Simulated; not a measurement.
# CrTb, r2SCAN: a self-consistent calculation at fixed positions

Program: an electronic-structure code (development build), plane waves with its own PAW datasets. The cell is a known structure type with other elements put in, at an estimated volume. It was generated, and needn't be a real material.

## Input

Lengths are in Å, energies in eV and positions fractional. Keys for the starting density, mixing and convergence are left out.

```yaml
crystal:
  lattice:
    - [0.0, 2.9630602, 2.9630602]
    - [2.9630602, 0.0, 2.9630602]
    - [2.9630602, 2.9630602, 0.0]
  atoms:
    - { symbol: Cr, position: [0.0, 0.0, 0.0] }
    - { symbol: Tb, position: [0.25, 0.25, 0.25] }
kpoints:
  mp_grid: { grid: [5, 5, 5], shift: [0.0, 0.0, 0.0] }
magnetization:
  spin_polarized: true
scf:
  occupations: { method: fermi_dirac }
hamiltonian:
  pseudopotentials: { kind: paw }
  xc: r2scan
basis:
  ecutwfc: 500
```

## Result

- Free energy: -13336.0192 eV per cell, -6668.0096 eV per atom (its zero depends on the PAW datasets)
- Energy extrapolated to zero smearing: -13335.9793 eV per cell
- Valence electrons: 33
- k-points at the start of the run: 63 (the crystal's symmetry wasn't imposed)
- Spin: collinear
- Total spin moment of the cell: about 10.9 μB

Electrons near each atom are the smooth valence density's integral over a sphere (radii in Å: Cr 1.40, Tb 1.40). The spheres may overlap, only waves up to 11 Å⁻¹ are summed, and the values aren't ionic charges. The spin moments are the program's own, from other spheres that don't overlap.

| Atom | Electrons | Spin moment, μB |
|---|---|---|
| Cr 1 | 13.39 | 3.67 |
| Tb 2 | 17.02 | 6.22 |

Long-wave Fourier components of the smooth valence density, as its integral over the cell times exp(-iG·r), in electrons:

| h k l | d, Å | Re | Im |
|---|---|---|---|
| 0 0 1 | 3.421 | 10.1 | -12.5 |
| 0 1 0 | 3.421 | 10.1 | -12.5 |
| 1 0 0 | 3.421 | 10.1 | -12.5 |
| 1 1 1 | 3.421 | 10.1 | 12.5 |
| 0 1 1 | 2.963 | -2.06 | 0.00 |
| 1 0 1 | 2.963 | -2.06 | 0.00 |
| 1 1 0 | 2.963 | -2.06 | 0.00 |
| 1 2 1 | 2.095 | 15.2 | 0.00 |
| 2 1 1 | 2.095 | 15.2 | 0.00 |
| 0 1 -1 | 2.095 | 15.2 | 0.00 |
| 1 0 -1 | 2.095 | 15.2 | 0.00 |
| 1 1 2 | 2.095 | 15.2 | 0.00 |
| 1 -1 0 | 2.095 | 15.2 | 0.00 |
| 0 1 2 | 1.787 | 5.88 | 6.39 |

This state isn't known to be the ground state. An open f shell has many self-consistent states, and a run often ends in a higher one.
